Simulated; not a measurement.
# S4Na6Au2, r2SCAN +U: a self-consistent calculation at fixed positions

Program: an electronic-structure code (development build), plane waves with its own PAW datasets. The cell is strained, with displaced atoms. It was generated, and needn't be a real material.

## Input

Lengths are in Å, energies in eV and positions fractional. Keys for the starting density, mixing and convergence are left out.

```yaml
crystal:
  lattice:
    - [3.780248, 2.218729, 5.451075]
    - [-3.839116, 2.20135, 5.498331]
    - [-0.044485, -4.465115, 5.492537]
  atoms:
    - { symbol: S, position: [0.115856, 0.132898, 0.135444] }
    - { symbol: S, position: [0.362032, 0.345194, 0.376212] }
    - { symbol: S, position: [0.876414, 0.855707, 0.840791] }
    - { symbol: S, position: [0.620458, 0.633403, 0.665735] }
    - { symbol: Na, position: [0.007905, 0.545547, 0.225983] }
    - { symbol: Na, position: [0.278899, 0.989175, 0.536568] }
    - { symbol: Na, position: [0.531555, 0.260782, 0.977308] }
    - { symbol: Na, position: [0.0451, 0.442726, 0.758527] }
    - { symbol: Na, position: [0.773335, 0.047273, 0.464302] }
    - { symbol: Na, position: [0.476853, 0.720003, 0.036062] }
    - { symbol: Au, position: [0.988802, 0.005738, 0.023274] }
    - { symbol: Au, position: [0.501934, 0.49042, 0.487237] }
kpoints:
  mp_grid: { grid: [3, 3, 3], shift: [0.5, 0.5, 0.5] }
magnetization:
  spin_polarized: false
scf:
  occupations: { method: cold, width: 0.0282 }
  lower_state_search: "off"
hamiltonian:
  pseudopotentials: { kind: paw }
  xc: r2scan
  hubbard:
    projectors: all-electron-ortho-atomic
    sites: [{ species: Au, l: d, u_eff: 2.04 }]
basis:
  ecutwfc: 500
```

## Result

- Free energy: -38892.5259 eV per cell, -3241.0438 eV per atom (its zero depends on the PAW datasets)
- Energy extrapolated to zero smearing: -38892.5259 eV per cell
- Valence electrons: 116
- k-points at the start of the run: 14
- Spin: not polarised

Electrons near each atom are the smooth valence density's integral over a sphere (radii in Å: S 1.32, Na 1.40, Au 1.40). The spheres may overlap, only waves up to 11 Å⁻¹ are summed, and the values aren't ionic charges.

| Atom | Electrons |
|---|---|
| S 1 | 5.85 |
| S 2 | 5.59 |
| S 3 | 5.32 |
| S 4 | 5.34 |
| Na 5 | 8.26 |
| Na 6 | 8.32 |
| Na 7 | 8.26 |
| Na 8 | 8.29 |
| Na 9 | 8.34 |
| Na 10 | 8.29 |
| Au 11 | 18.29 |
| Au 12 | 18.07 |

Eigenvalues of the Hubbard occupation matrices (for one spin):

- Au 11 5d: 0.87 0.99 0.99 1.00 1.00
- Au 12 5d: 0.88 0.99 0.99 1.00 1.00

Long-wave Fourier components of the smooth valence density, as the integral over the cell of the density times exp(-iG·r), in electrons:

| h k l | d, Å | Re | Im |
|---|---|---|---|
| 0 0 1 | 6.196 | 1.55 | -2.97 |
| 0 1 0 | 6.146 | -1.28 | -4.25 |
| 1 0 0 | 6.120 | 0.04 | -0.94 |
| 1 1 1 | 5.480 | 4.88 | -5.47 |
| 0 1 1 | 5.195 | 15.9 | 1.41 |
| 1 1 0 | 5.168 | 22.0 | 2.57 |
| 1 0 1 | 5.128 | 20.9 | -0.04 |
| 1 0 -1 | 3.850 | 25.6 | 3.08 |
| 0 1 -1 | 3.835 | 19.0 | 3.57 |
| 1 -1 0 | 3.809 | 26.2 | 3.15 |
| 1 1 2 | 3.508 | 22.4 | -0.38 |
| 1 2 1 | 3.502 | 19.5 | 0.66 |
| 2 1 1 | 3.472 | 21.6 | -6.26 |
| 1 1 -1 | 3.267 | -2.44 | 4.16 |

This state isn't known to be the ground state.
